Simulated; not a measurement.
# Pd, r2SCAN: a self-consistent calculation at fixed positions

Program: an electronic-structure code (development build), plane waves with its own PAW datasets. The cell is a known structure type with other elements put in, then strained and with its atoms displaced. It was generated, and needn't be a real material.

## Input

Lengths are in Å, energies in eV and positions fractional. Keys for the starting density, mixing and convergence are left out.

```yaml
crystal:
  lattice:
    - [0.03687, 1.80671, 1.82801]
    - [1.836872, -0.110219, 1.9751]
    - [1.827299, 1.944226, -0.100646]
  atoms:
    - { symbol: Pd, position: [0.945082, 0.999902, 0.035442] }
kpoints:
  mp_grid: { grid: [8, 8, 8], shift: [0.5, 0.5, 0.5] }
magnetization:
  spin_polarized: false
scf:
  occupations: { method: cold, width: 0.0378 }
  lower_state_search: "off"
hamiltonian:
  pseudopotentials: { kind: paw }
  xc: r2scan
basis:
  ecutwfc: 500
```

## Result

- Free energy: -6985.5931 eV per cell, -6985.5931 eV per atom (its zero depends on the PAW datasets)
- Energy extrapolated to zero smearing: -6985.5932 eV per cell
- Valence electrons: 18
- k-points at the start of the run: 256
- Spin: not polarised

Electrons near each atom are the smooth valence density's integral over a sphere (radii in Å: Pd 1.40). The spheres may overlap, only waves up to 11 Å⁻¹ are summed, and the values aren't ionic charges.

| Atom | Electrons |
|---|---|
| Pd 1 | 17.60 |

Long-wave Fourier components of the smooth valence density, as its integral over the cell times exp(-iG·r), in electrons:

| h k l | d, Å | Re | Im |
|---|---|---|---|
| 0 1 0 | 2.282 | 8.85 | 0.01 |
| 0 0 1 | 2.267 | 8.57 | -1.94 |
| 1 1 1 | 2.125 | 8.02 | 0.99 |
| 1 0 0 | 2.069 | 7.35 | 2.64 |
| 1 1 0 | 1.939 | 6.64 | 2.39 |
| 1 0 1 | 1.919 | 6.89 | 0.85 |
| 0 1 1 | 1.813 | 6.16 | -1.39 |
| 0 1 -1 | 1.460 | 3.83 | 0.87 |
| 1 2 1 | 1.342 | 3.05 | 0.38 |
| 1 1 2 | 1.329 | 2.96 | -0.30 |
| 1 0 -1 | 1.308 | 2.39 | 1.52 |
| 1 -1 0 | 1.307 | 2.65 | 0.95 |
| 2 1 1 | 1.285 | 2.39 | 1.21 |
| 1 2 0 | 1.211 | 1.98 | 0.71 |

This state isn't known to be the ground state.
